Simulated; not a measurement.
# Rh3LuB, PBE: a self-consistent calculation at fixed positions

Program: an electronic-structure code (development build), plane waves with its own PAW datasets. The cell matches entry 1511231 of the Crystallography Open Database, at 1.008 times its volume per atom.

## Input

Lengths are in Å, energies in eV and positions fractional. Keys for the starting density, mixing and convergence are left out.

```yaml
crystal:
  lattice:
    - [4.130241, 0.0, 0.0]
    - [0.0, 4.130241, 0.0]
    - [0.0, 0.0, 4.130241]
  atoms:
    - { symbol: Rh, position: [0.0, 0.5, 0.5] }
    - { symbol: Rh, position: [0.5, 0.0, 0.5] }
    - { symbol: Rh, position: [0.5, 0.5, 0.0] }
    - { symbol: Lu, position: [0.0, 0.0, 0.0] }
    - { symbol: B, position: [0.5, 0.5, 0.5] }
kpoints:
  mp_grid: { grid: [4, 4, 4], shift: [0.0, 0.0, 0.0] }
magnetization:
  spin_polarized: false
scf:
  occupations: { method: fermi_dirac }
  lower_state_search: "off"
hamiltonian:
  pseudopotentials: { kind: paw }
  xc: pbe
basis:
  ecutwfc: 420
```

## Result

- Free energy: -34100.9967 eV per cell, -6820.1993 eV per atom (its zero depends on the PAW datasets)
- Energy extrapolated to zero smearing: -34100.9545 eV per cell
- Valence electrons: 79
- k-points at the start of the run: 10
- Spin: not polarised

Electrons near each atom are the smooth valence density's integral over a sphere (radii in Å: Rh 1.40, Lu 1.40, B 1.15). The spheres may overlap, only waves up to 11 Å⁻¹ are summed, and the values aren't ionic charges.

| Atom | Electrons |
|---|---|
| Rh 1 | 16.56 |
| Rh 2 | 16.56 |
| Rh 3 | 16.56 |
| Lu 4 | 23.02 |
| B 5 | 3.57 |

Long-wave Fourier components of the smooth valence density, as its integral over the cell times exp(-iG·r), in electrons:

| h k l | d, Å | Re | Im |
|---|---|---|---|
| 0 0 1 | 4.130 | 4.90 | 0.00 |
| 0 1 0 | 4.130 | 4.90 | 0.00 |
| 1 0 0 | 4.130 | 4.90 | 0.00 |
| 0 1 1 | 2.921 | 7.73 | 0.00 |
| 0 1 -1 | 2.921 | 7.73 | 0.00 |
| 1 0 1 | 2.921 | 7.73 | 0.00 |
| 1 0 -1 | 2.921 | 7.73 | 0.00 |
| 1 1 0 | 2.921 | 7.73 | 0.00 |
| 1 -1 0 | 2.921 | 7.73 | 0.00 |
| 1 1 1 | 2.385 | 39.2 | 0.00 |
| 1 1 -1 | 2.385 | 39.2 | 0.00 |
| 1 -1 1 | 2.385 | 39.2 | 0.00 |
| 1 -1 -1 | 2.385 | 39.2 | 0.00 |
| 0 0 2 | 2.065 | 34.4 | 0.00 |

This state isn't known to be the ground state.
